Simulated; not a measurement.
# Ca2In4P4, r2SCAN: a self-consistent calculation at fixed positions

Program: an electronic-structure code (development build), plane waves with its own PAW datasets. The cell is strained, with displaced atoms. It was generated, and needn't be a real material.

## Input

Lengths are in Å, energies in eV and positions fractional. Keys for the starting density, mixing and convergence are left out.

```yaml
crystal:
  lattice:
    - [1.949079, 3.371001, 0.02363]
    - [-2.041066, 3.42411, 0.001158]
    - [0.097261, 0.061942, 17.941547]
  atoms:
    - { symbol: Ca, position: [0.01031, 0.032686, 0.501478] }
    - { symbol: Ca, position: [0.023118, 0.030856, 0.999947] }
    - { symbol: In, position: [0.649732, 0.665409, 0.329048] }
    - { symbol: In, position: [0.29281, 0.360097, 0.830596] }
    - { symbol: In, position: [0.640965, 0.664408, 0.164737] }
    - { symbol: In, position: [0.326689, 0.338722, 0.671209] }
    - { symbol: P, position: [0.334771, 0.336527, 0.39697] }
    - { symbol: P, position: [0.698459, 0.645784, 0.893704] }
    - { symbol: P, position: [0.299327, 0.342013, 0.105465] }
    - { symbol: P, position: [0.662133, 0.707719, 0.606054] }
kpoints:
  mp_grid: { grid: [5, 5, 1], shift: [0.0, 0.0, 0.5] }
magnetization:
  spin_polarized: false
scf:
  occupations: { method: gaussian, width: 0.0425 }
  lower_state_search: "off"
hamiltonian:
  pseudopotentials: { kind: paw }
  xc: r2scan
basis:
  ecutwfc: 500
```

## Result

- Free energy: -29134.1843 eV per cell, -2913.4184 eV per atom (its zero depends on the PAW datasets)
- Energy extrapolated to zero smearing: -29134.1843 eV per cell
- Valence electrons: 92
- k-points at the start of the run: 13
- Spin: not polarised

Electrons near each atom are the smooth valence density's integral over a sphere (radii in Å: Ca 1.40, In 1.40, P 1.39). The spheres may overlap, only waves up to 11 Å⁻¹ are summed, and the values aren't ionic charges.

| Atom | Electrons |
|---|---|
| Ca 1 | 8.43 |
| Ca 2 | 8.44 |
| In 3 | 11.49 |
| In 4 | 11.60 |
| In 5 | 11.57 |
| In 6 | 11.53 |
| P 7 | 4.63 |
| P 8 | 4.73 |
| P 9 | 4.72 |
| P 10 | 4.66 |

Long-wave Fourier components of the smooth valence density, as the integral over the cell of the density times exp(-iG·r), in electrons:

| h k l | d, Å | Re | Im |
|---|---|---|---|
| 0 0 1 | 17.940 | 0.50 | 0.38 |
| 0 0 2 | 8.970 | -2.69 | -0.51 |
| 0 0 3 | 5.980 | -0.22 | -0.88 |
| 0 0 4 | 4.485 | -14.3 | -0.62 |
| 0 0 5 | 3.588 | -1.76 | 0.69 |
| 0 1 0 | 3.481 | -11.2 | -1.46 |
| 0 1 -1 | 3.421 | -20.8 | 1.09 |
| 0 1 1 | 3.413 | 18.1 | -0.59 |
| 1 0 0 | 3.400 | -8.10 | -3.54 |
| 1 1 0 | 3.397 | -9.14 | -4.93 |
| 1 0 1 | 3.349 | 20.8 | 2.72 |
| 1 1 1 | 3.342 | -21.4 | -3.91 |
| 1 1 -1 | 3.333 | 20.6 | 1.39 |
| 1 0 -1 | 3.333 | -18.5 | -4.21 |

This state isn't known to be the ground state.
